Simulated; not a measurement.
# ErNi12, PBE: a self-consistent calculation at fixed positions

Program: an electronic-structure code (development build), plane waves with its own PAW datasets. The cell is a known structure type with other elements put in, then strained and with its atoms displaced. It was generated, and needn't be a real material.

## Input

Lengths are in Å, energies in eV and positions fractional. Keys for the starting density, mixing and convergence are left out.

```yaml
crystal:
  lattice:
    - [-0.035871, -0.0238, 4.571725]
    - [4.090929, -3.820272, 2.275581]
    - [4.265316, 3.958788, -2.33669]
  atoms:
    - { symbol: Er, position: [0.930031, 0.03235, 0.970479] }
    - { symbol: Ni, position: [0.473035, 0.01064, 0.473331] }
    - { symbol: Ni, position: [0.50626, 0.487546, 0.982182] }
    - { symbol: Ni, position: [0.966092, 0.002379, 0.507754] }
    - { symbol: Ni, position: [0.939796, 0.523387, 0.029445] }
    - { symbol: Ni, position: [0.477208, 0.750033, 0.778956] }
    - { symbol: Ni, position: [0.251715, 0.228968, 0.760411] }
    - { symbol: Ni, position: [0.477447, 0.285084, 0.220966] }
    - { symbol: Ni, position: [0.706168, 0.775848, 0.196022] }
    - { symbol: Ni, position: [0.002834, 0.355651, 0.370298] }
    - { symbol: Ni, position: [0.395668, 0.639087, 0.329836] }
    - { symbol: Ni, position: [0.018989, 0.627611, 0.68079] }
    - { symbol: Ni, position: [0.658329, 0.390209, 0.668278] }
kpoints:
  mp_grid: { grid: [5, 3, 3], shift: [0.5, 0.0, 0.0] }
magnetization:
  spin_polarized: false
scf:
  occupations: { method: fermi_dirac }
  lower_state_search: "off"
hamiltonian:
  pseudopotentials: { kind: paw }
  xc: pbe
basis:
  ecutwfc: 420
```

## Result

- Free energy: -82158.8550 eV per cell, -6319.9119 eV per atom (its zero depends on the PAW datasets)
- Energy extrapolated to zero smearing: -82158.1714 eV per cell
- Valence electrons: 238
- k-points at the start of the run: 23
- Spin: not polarised

Electrons near each atom are the smooth valence density's integral over a sphere (radii in Å: Er 1.40, Ni 1.38). The spheres may overlap, only waves up to 11 Å⁻¹ are summed, and the values aren't ionic charges.

| Atom | Electrons |
|---|---|
| Er 1 | 20.20 |
| Ni 2 | 18.08 |
| Ni 3 | 19.18 |
| Ni 4 | 18.11 |
| Ni 5 | 19.06 |
| Ni 6 | 18.55 |
| Ni 7 | 18.09 |
| Ni 8 | 18.37 |
| Ni 9 | 18.27 |
| Ni 10 | 18.06 |
| Ni 11 | 18.02 |
| Ni 12 | 18.03 |
| Ni 13 | 18.15 |

Long-wave Fourier components of the smooth valence density, as its integral over the cell times exp(-iG·r), in electrons:

| h k l | d, Å | Re | Im |
|---|---|---|---|
| 0 0 1 | 5.781 | -3.05 | 4.20 |
| 0 1 0 | 5.587 | -24.7 | -2.75 |
| 0 1 1 | 4.176 | -21.4 | 6.66 |
| 1 0 -1 | 4.035 | -10.2 | 3.31 |
| 1 1 0 | 3.985 | 0.42 | -8.50 |
| 1 1 -1 | 3.955 | -2.02 | -3.34 |
| 1 0 0 | 3.920 | -10.3 | 10.6 |
| 0 1 -1 | 3.876 | -22.5 | 4.80 |
| 1 0 -2 | 2.916 | 13.1 | 23.6 |
| 0 0 2 | 2.891 | -7.61 | 2.69 |
| 1 1 1 | 2.865 | 14.3 | 12.7 |
| 1 -1 -1 | 2.852 | 11.1 | 0.07 |
| 1 1 -2 | 2.832 | 2.43 | -9.56 |
| 1 2 0 | 2.829 | 12.2 | 6.13 |

This state isn't known to be the ground state.
